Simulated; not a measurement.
# Li, a composed functional: a self-consistent calculation at fixed positions

Program: an electronic-structure code (development build), plane waves with its own PAW datasets. The system is an isolated atom, molecule or cluster in a periodic box.

## Input

Lengths are in Å, energies in eV and positions fractional. Keys for the starting density, mixing and convergence are left out.

```yaml
crystal:
  lattice:
    - [11.17647, 0.0, 0.0]
    - [0.0, 10.367864, 0.0]
    - [0.0, 0.0, 8.422097]
  atoms:
    - { symbol: Li, position: [0.461293, 0.192612, 0.591646] }
kpoints:
  mp_grid: { grid: [1, 1, 1], shift: [0.0, 0.0, 0.0] }
magnetization:
  spin_polarized: false
scf:
  occupations: { method: cold, width: 0.0217 }
  lower_state_search: "off"
hamiltonian:
  pseudopotentials: { kind: paw }
  xc: { exchange: rpw86, correlation: vwn5 }
basis:
  ecutwfc: 420
```

## Result

- Free energy: -207.1690 eV per cell, -207.1690 eV per atom (its zero depends on the PAW datasets)
- Energy extrapolated to zero smearing: -207.1666 eV per cell
- Valence electrons: 3
- k-points at the start of the run: 1
- Spin: not polarised

Electrons near each atom are the smooth valence density's integral over a sphere (radii in Å: Li 1.40). The spheres may overlap, only waves up to 11 Å⁻¹ are summed, and the values aren't ionic charges.

| Atom | Electrons |
|---|---|
| Li 1 | 2.23 |

Long-wave Fourier components of the smooth valence density, as its integral over the cell times exp(-iG·r), in electrons:

| h k l | d, Å | Re | Im |
|---|---|---|---|
| 1 0 0 | 11.177 | -2.67 | -0.66 |
| 0 1 0 | 10.368 | 0.96 | -2.54 |
| 0 0 1 | 8.422 | -2.16 | 1.41 |
| 1 1 0 | 7.601 | -1.44 | 2.09 |
| 1 -1 0 | 7.601 | -0.30 | -2.52 |
| 1 0 1 | 6.726 | 2.30 | -0.80 |
| 1 0 -1 | 6.726 | 1.66 | 1.78 |
| 0 1 1 | 6.537 | 0.52 | 2.36 |
| 0 1 -1 | 6.537 | -1.94 | 1.43 |
| 1 1 1 | 5.643 | 0.06 | -2.30 |
| 1 1 -1 | 5.643 | 2.12 | -0.88 |
| 1 -1 1 | 5.643 | 1.47 | 1.77 |
| 1 -1 -1 | 5.643 | -1.02 | 2.06 |
| 2 0 0 | 5.588 | 2.04 | 1.08 |

This state isn't known to be the ground state.
